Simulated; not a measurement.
# O8S2La2, r2SCAN: a self-consistent calculation at fixed positions

Program: an electronic-structure code (development build), plane waves with its own PAW datasets. The cell is a known structure type with other elements put in, then strained and with its atoms displaced. It was generated, and needn't be a real material.

## Input

Lengths are in Å, energies in eV and positions fractional. Keys for the starting density, mixing and convergence are left out.

```yaml
crystal:
  lattice:
    - [5.021037, 0.055259, 0.047554]
    - [0.055505, 5.005992, 0.04956]
    - [0.066376, 0.06887, 6.898377]
  atoms:
    - { symbol: O, position: [0.336118, 0.64709, 0.019284] }
    - { symbol: O, position: [0.636901, 0.167123, 0.513775] }
    - { symbol: S, position: [0.652191, 0.69465, 0.000854] }
    - { symbol: S, position: [0.341822, 0.265744, 0.515227] }
    - { symbol: O, position: [0.705697, 0.051401, 0.012664] }
    - { symbol: O, position: [0.30292, 0.526739, 0.500761] }
    - { symbol: La, position: [0.128669, 0.228199, 0.0108] }
    - { symbol: La, position: [0.890446, 0.761926, 0.50012] }
    - { symbol: O, position: [0.805008, 0.585386, 0.148284] }
    - { symbol: O, position: [0.795388, 0.601496, 0.824694] }
    - { symbol: O, position: [0.192098, 0.084567, 0.654762] }
    - { symbol: O, position: [0.219616, 0.119441, 0.325034] }
kpoints:
  mp_grid: { grid: [4, 4, 3], shift: [0.5, 0.5, 0.0] }
magnetization:
  spin_polarized: false
scf:
  occupations: { method: gaussian, width: 0.0175 }
  lower_state_search: "off"
hamiltonian:
  pseudopotentials: { kind: paw }
  xc: r2scan
basis:
  ecutwfc: 500
```

## Result

- Free energy: -18889.6064 eV per cell, -1574.1339 eV per atom (its zero depends on the PAW datasets)
- Energy extrapolated to zero smearing: -18889.6063 eV per cell
- Valence electrons: 82
- k-points at the start of the run: 24
- Spin: not polarised

Electrons near each atom are the smooth valence density's integral over a sphere (radii in Å: O 0.95, S 1.32, La 1.40). The spheres may overlap, only waves up to 11 Å⁻¹ are summed, and the values aren't ionic charges.

| Atom | Electrons |
|---|---|
| O 1 | 5.81 |
| O 2 | 5.88 |
| S 3 | 9.13 |
| S 4 | 9.93 |
| O 5 | 5.68 |
| O 6 | 6.22 |
| La 7 | 8.26 |
| La 8 | 8.24 |
| O 9 | 6.14 |
| O 10 | 5.99 |
| O 11 | 5.96 |
| O 12 | 5.85 |

Long-wave Fourier components of the smooth valence density, as its integral over the cell times exp(-iG·r), in electrons:

| h k l | d, Å | Re | Im |
|---|---|---|---|
| 0 0 1 | 6.896 | 0.38 | -0.63 |
| 1 0 0 | 5.019 | 2.68 | -1.12 |
| 0 1 0 | 5.004 | -1.21 | -1.93 |
| 1 0 1 | 4.095 | -1.13 | 9.40 |
| 0 1 1 | 4.089 | -5.81 | 6.93 |
| 1 0 -1 | 4.023 | 2.08 | 8.94 |
| 0 1 -1 | 4.013 | -3.88 | 6.53 |
| 1 1 0 | 3.583 | -12.3 | -1.01 |
| 1 -1 0 | 3.506 | 14.5 | -4.01 |
| 0 0 2 | 3.448 | 25.5 | -5.39 |
| 1 1 1 | 3.216 | -0.89 | -12.1 |
| 1 1 -1 | 3.145 | -1.01 | -13.1 |
| 1 -1 -1 | 3.126 | -3.69 | 9.76 |
| 1 -1 1 | 3.124 | -0.96 | 10.5 |

This state isn't known to be the ground state.
